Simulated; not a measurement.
# Pt2Li4, r2SCAN: a self-consistent calculation at fixed positions

Program: an electronic-structure code (development build), plane waves with its own PAW datasets. The cell is strained, with displaced atoms. It was generated, and needn't be a real material.

## Input

Lengths are in Å, energies in eV and positions fractional. Keys for the starting density, mixing and convergence are left out.

```yaml
crystal:
  lattice:
    - [2.126987, 3.761626, 0.012494]
    - [-2.188094, 3.806077, 2.684892]
    - [2.23264, -3.813454, 2.72998]
  atoms:
    - { symbol: Pt, position: [0.994142, 0.000297, 0.985127] }
    - { symbol: Pt, position: [0.021798, 0.503372, 0.487976] }
    - { symbol: Li, position: [0.310838, 0.345145, 0.011914] }
    - { symbol: Li, position: [0.323142, 0.92728, 0.537122] }
    - { symbol: Li, position: [0.670889, 0.148938, 0.386751] }
    - { symbol: Li, position: [0.613398, 0.627272, 0.872709] }
kpoints:
  mp_grid: { grid: [5, 4, 4], shift: [0.0, 0.0, 0.5] }
magnetization:
  spin_polarized: false
scf:
  occupations: { method: fermi_dirac }
  lower_state_search: "off"
hamiltonian:
  pseudopotentials: { kind: paw }
  xc: r2scan
basis:
  ecutwfc: 500
```

## Result

- Free energy: -25896.9413 eV per cell, -4316.1569 eV per atom (its zero depends on the PAW datasets)
- Energy extrapolated to zero smearing: -25896.9086 eV per cell
- Valence electrons: 48
- k-points at the start of the run: 40
- Spin: not polarised

Electrons near each atom are the smooth valence density's integral over a sphere (radii in Å: Pt 1.40, Li 1.40). The spheres may overlap, only waves up to 11 Å⁻¹ are summed, and the values aren't ionic charges.

| Atom | Electrons |
|---|---|
| Pt 1 | 16.98 |
| Pt 2 | 16.97 |
| Li 3 | 2.83 |
| Li 4 | 2.79 |
| Li 5 | 2.87 |
| Li 6 | 2.82 |

Long-wave Fourier components of the smooth valence density, as its integral over the cell times exp(-iG·r), in electrons:

| h k l | d, Å | Re | Im |
|---|---|---|---|
| 0 0 1 | 4.442 | -0.10 | 0.77 |
| 0 1 0 | 4.377 | 0.52 | -0.83 |
| 0 1 -1 | 3.799 | 23.6 | -1.41 |
| 1 1 -1 | 3.785 | 20.6 | -2.48 |
| 1 0 0 | 3.727 | 21.4 | -1.93 |
| 1 1 0 | 3.387 | -0.01 | 1.81 |
| 1 0 -1 | 3.367 | -0.43 | 1.98 |
| 0 1 1 | 2.707 | 13.4 | 0.05 |
| 1 1 -2 | 2.550 | -0.16 | 0.56 |
| 1 2 -1 | 2.534 | 1.11 | 4.02 |
| 1 0 1 | 2.523 | 0.17 | 0.77 |
| 1 -1 0 | 2.491 | 0.37 | 1.13 |
| 0 1 -2 | 2.308 | 0.29 | -0.39 |
| 0 2 -1 | 2.281 | -1.15 | -0.12 |

This state isn't known to be the ground state.
